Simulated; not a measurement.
# NiTi, PBE: a self-consistent calculation at fixed positions

Program: an electronic-structure code (development build), plane waves with its own PAW datasets. The cell is a known structure type with other elements put in, at an estimated volume. It was generated, and needn't be a real material.

## Input

Lengths are in Å, energies in eV and positions fractional. Keys for the starting density, mixing and convergence are left out.

```yaml
crystal:
  lattice:
    - [2.68769538, 0.0, 0.0]
    - [0.0, 2.68769538, 0.0]
    - [0.0, 0.0, 3.59389259]
  atoms:
    - { symbol: Ni, position: [0.5, 0.5, 0.5] }
    - { symbol: Ti, position: [0.0, 0.0, 0.0] }
kpoints:
  mp_grid: { grid: [7, 7, 5], shift: [0.5, 0.5, 0.0] }
magnetization:
  spin_polarized: true
  magnetic_field: 16.57
scf:
  occupations: { method: fermi_dirac }
hamiltonian:
  pseudopotentials: { kind: paw }
  xc: pbe
basis:
  ecutwfc: 420
```

## Result

- Free energy: -8340.0554 eV per cell, -4170.0277 eV per atom (its zero depends on the PAW datasets)
- Energy extrapolated to zero smearing: -8340.0067 eV per cell
- Valence electrons: 30
- k-points at the start of the run: 30
- Spin: collinear
- Total spin moment of the cell: about 0.1 μB

Electrons near each atom are the smooth valence density's integral over a sphere (radii in Å: Ni 1.38, Ti 1.40). The spheres may overlap, only waves up to 11 Å⁻¹ are summed, and the values aren't ionic charges. The spin moments are the program's own, from other spheres that don't overlap.

| Atom | Electrons | Spin moment, μB |
|---|---|---|
| Ni 1 | 17.95 | 0.01 |
| Ti 2 | 11.20 | 0.04 |

Long-wave Fourier components of the smooth valence density, as its integral over the cell times exp(-iG·r), in electrons:

| h k l | d, Å | Re | Im |
|---|---|---|---|
| 0 0 1 | 3.594 | -6.37 | 0.00 |
| 0 1 0 | 2.688 | -6.22 | 0.00 |
| 1 0 0 | 2.688 | -6.22 | 0.00 |
| 0 1 1 | 2.152 | 16.3 | 0.00 |
| 0 1 -1 | 2.152 | 16.3 | 0.00 |
| 1 0 1 | 2.152 | 16.3 | 0.00 |
| 1 0 -1 | 2.152 | 16.3 | 0.00 |
| 1 1 0 | 1.901 | 14.5 | 0.00 |
| 1 -1 0 | 1.901 | 14.5 | 0.00 |
| 0 0 2 | 1.797 | 13.6 | 0.00 |
| 1 1 1 | 1.680 | -5.10 | 0.00 |
| 1 1 -1 | 1.680 | -5.10 | 0.00 |
| 1 -1 1 | 1.680 | -5.10 | 0.00 |
| 1 -1 -1 | 1.680 | -5.10 | 0.00 |

This state isn't known to be the ground state.
